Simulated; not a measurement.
# Dy2C4Ni2, r2SCAN: a self-consistent calculation at fixed positions

Program: an electronic-structure code (development build), plane waves with its own PAW datasets. The cell is strained, with displaced atoms. It was generated, and needn't be a real material.

## Input

Lengths are in Å, energies in eV and positions fractional. Keys for the starting density, mixing and convergence are left out.

```yaml
crystal:
  lattice:
    - [-6.981908, -0.130426, 0.133836]
    - [-0.097905, -2.259688, 3.13172]
    - [-0.015471, 2.201506, 3.088311]
  atoms:
    - { symbol: Dy, position: [0.001206, 0.996937, 0.011106] }
    - { symbol: Dy, position: [0.501636, 0.003233, 0.993895] }
    - { symbol: C, position: [0.252515, 0.141423, 0.463235] }
    - { symbol: C, position: [0.750033, 0.148263, 0.455013] }
    - { symbol: C, position: [0.255845, 0.462424, 0.148893] }
    - { symbol: C, position: [0.754409, 0.461945, 0.140887] }
    - { symbol: Ni, position: [0.249995, 0.617199, 0.62023] }
    - { symbol: Ni, position: [0.754857, 0.60679, 0.625465] }
kpoints:
  mp_grid: { grid: [3, 5, 5], shift: [0.5, 0.0, 0.0] }
magnetization:
  spin_polarized: false
scf:
  occupations: { method: fermi_dirac, width: 0.0139 }
hamiltonian:
  pseudopotentials: { kind: paw }
  xc: r2scan
basis:
  ecutwfc: 500
```

## Result

- Free energy: -33926.4574 eV per cell, -4240.8072 eV per atom (its zero depends on the PAW datasets)
- Energy extrapolated to zero smearing: -33926.4440 eV per cell
- Valence electrons: 92
- k-points at the start of the run: 38
- Spin: not polarised

Electrons near each atom are the smooth valence density's integral over a sphere (radii in Å: Dy 1.40, C 1.06, Ni 1.38). The spheres may overlap, only waves up to 11 Å⁻¹ are summed, and the values aren't ionic charges.

| Atom | Electrons |
|---|---|
| Dy 1 | 17.92 |
| Dy 2 | 17.92 |
| C 3 | 4.14 |
| C 4 | 4.15 |
| C 5 | 4.16 |
| C 6 | 4.22 |
| Ni 7 | 18.42 |
| Ni 8 | 18.41 |

Long-wave Fourier components of the smooth valence density, as its integral over the cell times exp(-iG·r), in electrons:

| h k l | d, Å | Re | Im |
|---|---|---|---|
| 1 0 0 | 6.975 | 0.43 | 0.04 |
| 0 1 0 | 3.654 | 4.06 | 13.5 |
| 0 0 1 | 3.592 | 5.28 | 14.4 |
| 2 0 0 | 3.487 | -11.9 | 0.82 |
| 1 1 0 | 3.308 | 0.47 | 0.20 |
| 1 0 -1 | 3.204 | 0.00 | 1.59 |
| 1 0 1 | 3.183 | -0.59 | -0.59 |
| 1 -1 0 | 3.170 | -1.14 | -1.46 |
| 0 1 1 | 3.108 | 20.7 | -22.1 |
| 1 1 1 | 2.879 | 0.14 | -0.92 |
| 1 -1 -1 | 2.801 | 0.02 | 1.64 |
| 2 1 0 | 2.591 | 42.7 | -13.5 |
| 2 0 -1 | 2.513 | 41.2 | 12.9 |
| 2 0 1 | 2.492 | 40.2 | -14.5 |

This state isn't known to be the ground state.
